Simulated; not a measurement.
# Rh4Cd4Ga6, a composed functional: a self-consistent calculation at fixed positions

Program: an electronic-structure code (development build), plane waves with its own PAW datasets. The cell is a known structure type with other elements put in, at an estimated volume. It was generated, and needn't be a real material.

## Input

Lengths are in Å, energies in eV and positions fractional. Keys for the starting density, mixing and convergence are left out.

```yaml
crystal:
  lattice:
    - [0.0, 4.003931, 0.0]
    - [7.567115, -2.001966, 0.0]
    - [-0.880315, 2.001966, -8.990997]
  atoms:
    - { symbol: Rh, position: [0.26893, 0.86953, 0.33167] }
    - { symbol: Rh, position: [0.73107, 0.13047, 0.66833] }
    - { symbol: Rh, position: [0.39225, 0.73694, 0.95244] }
    - { symbol: Rh, position: [0.60775, 0.26306, 0.04756] }
    - { symbol: Cd, position: [0.04089, 0.76657, 0.68479] }
    - { symbol: Cd, position: [0.95911, 0.23343, 0.31521] }
    - { symbol: Cd, position: [0.41066, 0.47289, 0.65157] }
    - { symbol: Cd, position: [0.58934, 0.52711, 0.34843] }
    - { symbol: Ga, position: [0.0722, 0.02698, 0.88258] }
    - { symbol: Ga, position: [0.9278, 0.97302, 0.11742] }
    - { symbol: Ga, position: [0.15243, 0.50454, 0.19968] }
    - { symbol: Ga, position: [0.84757, 0.49546, 0.80032] }
    - { symbol: Ga, position: [0.38406, 0.22939, 0.46127] }
    - { symbol: Ga, position: [0.61594, 0.77061, 0.53873] }
kpoints:
  mp_grid: { grid: [5, 3, 2], shift: [0.5, 0.5, 0.0] }
magnetization:
  spin_polarized: false
scf:
  occupations: { method: gaussian, width: 0.021 }
  lower_state_search: "off"
hamiltonian:
  pseudopotentials: { kind: paw }
  xc: { exchange: { pbe: 0.48, rpw86: 0.52 }, correlation: lyp }
basis:
  ecutwfc: 420
```

## Result

- Free energy: -81579.9389 eV per cell, -5827.1385 eV per atom (its zero depends on the PAW datasets)
- Energy extrapolated to zero smearing: -81579.9377 eV per cell
- Valence electrons: 226
- k-points at the start of the run: 16
- Spin: not polarised

Electrons near each atom are the smooth valence density's integral over a sphere (radii in Å: Rh 1.40, Cd 1.40, Ga 1.40). The spheres may overlap, only waves up to 11 Å⁻¹ are summed, and the values aren't ionic charges.

| Atom | Electrons |
|---|---|
| Rh 1 | 15.88 |
| Rh 2 | 15.88 |
| Rh 3 | 15.89 |
| Rh 4 | 15.89 |
| Cd 5 | 19.12 |
| Cd 6 | 19.12 |
| Cd 7 | 19.16 |
| Cd 8 | 19.16 |
| Ga 9 | 12.06 |
| Ga 10 | 12.06 |
| Ga 11 | 12.22 |
| Ga 12 | 12.22 |
| Ga 13 | 12.35 |
| Ga 14 | 12.35 |

Long-wave Fourier components of the smooth valence density, as its integral over the cell times exp(-iG·r), in electrons:

| h k l | d, Å | Re | Im |
|---|---|---|---|
| 0 0 1 | 8.991 | -20.1 | 0.00 |
| 0 1 0 | 7.531 | -11.1 | 0.00 |
| 0 1 -1 | 6.072 | 32.8 | 0.00 |
| 0 1 1 | 5.515 | -6.13 | 0.00 |
| 0 0 2 | 4.495 | -21.0 | 0.00 |
| 0 1 -2 | 4.037 | 17.6 | 0.00 |
| 1 0 0 | 3.803 | -4.25 | 0.00 |
| 1 -1 1 | 3.803 | -4.25 | 0.00 |
| 0 2 0 | 3.766 | -7.97 | 0.00 |
| 1 -1 0 | 3.764 | 7.98 | 0.00 |
| 1 0 1 | 3.764 | 7.97 | 0.00 |
| 0 1 2 | 3.704 | 18.2 | 0.00 |
| 0 2 -1 | 3.600 | 0.93 | 0.00 |
| 0 2 1 | 3.359 | 21.9 | 0.00 |

This state isn't known to be the ground state.
